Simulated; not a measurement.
# F6TlCs3, PBE: a self-consistent calculation at fixed positions

Program: an electronic-structure code (development build), plane waves with its own PAW datasets. The cell is strained, with displaced atoms. It was generated, and needn't be a real material.

## Input

Lengths are in Å, energies in eV and positions fractional. Keys for the starting density, mixing and convergence are left out.

```yaml
crystal:
  lattice:
    - [0.054996, 6.692092, 0.233076]
    - [6.459095, 0.054996, -0.234877]
    - [3.423776, 3.208091, -4.854388]
  atoms:
    - { symbol: F, position: [0.992068, 0.305331, 0.935763] }
    - { symbol: F, position: [0.315266, 0.908694, 0.05622] }
    - { symbol: F, position: [0.980889, 0.663478, 0.016495] }
    - { symbol: F, position: [0.711722, 0.004113, 0.99617] }
    - { symbol: Tl, position: [0.005822, 0.017845, 0.968094] }
    - { symbol: F, position: [0.165342, 0.199431, 0.607271] }
    - { symbol: F, position: [0.794603, 0.777793, 0.444681] }
    - { symbol: Cs, position: [0.491121, 0.527575, 0.980191] }
    - { symbol: Cs, position: [0.763328, 0.230755, 0.474676] }
    - { symbol: Cs, position: [0.273097, 0.752941, 0.491832] }
kpoints:
  mp_grid: { grid: [3, 4, 4], shift: [0.5, 0.5, 0.0] }
magnetization:
  spin_polarized: false
scf:
  occupations: { method: fermi_dirac }
  lower_state_search: "off"
hamiltonian:
  pseudopotentials: { kind: paw }
  xc: pbe
basis:
  ecutwfc: 420
```

## Result

- Free energy: -33307.5417 eV per cell, -3330.7542 eV per atom (its zero depends on the PAW datasets)
- Energy extrapolated to zero smearing: -33307.5417 eV per cell
- Valence electrons: 82
- k-points at the start of the run: 24
- Spin: not polarised

Electrons near each atom are the smooth valence density's integral over a sphere (radii in Å: F 0.96, Tl 1.40, Cs 1.40). The spheres may overlap, only waves up to 11 Å⁻¹ are summed, and the values aren't ionic charges.

| Atom | Electrons |
|---|---|
| F 1 | 6.91 |
| F 2 | 6.69 |
| F 3 | 6.72 |
| F 4 | 6.82 |
| Tl 5 | 12.79 |
| F 6 | 6.90 |
| F 7 | 6.68 |
| Cs 8 | 6.71 |
| Cs 9 | 6.73 |
| Cs 10 | 6.77 |

Long-wave Fourier components of the smooth valence density, as its integral over the cell times exp(-iG·r), in electrons:

| h k l | d, Å | Re | Im |
|---|---|---|---|
| 1 0 0 | 5.684 | 18.0 | 1.49 |
| 0 1 1 | 5.550 | 16.7 | 1.43 |
| 1 0 1 | 5.325 | 12.7 | 5.02 |
| 0 1 0 | 5.195 | 14.7 | 3.27 |
| 0 0 1 | 4.835 | 17.8 | 3.02 |
| 1 1 1 | 4.686 | 11.4 | -0.49 |
| 1 -1 0 | 4.592 | 4.33 | 7.07 |
| 1 -1 -1 | 3.507 | 3.41 | -3.42 |
| 1 1 2 | 3.370 | 3.14 | 5.54 |
| 1 1 0 | 3.360 | 3.80 | -4.81 |
| 2 0 1 | 3.340 | 33.0 | 7.98 |
| 0 2 1 | 3.223 | 30.1 | 1.09 |
| 1 -1 1 | 3.176 | -7.97 | 6.92 |
| 1 0 -1 | 2.986 | 4.21 | -4.69 |

This state isn't known to be the ground state.
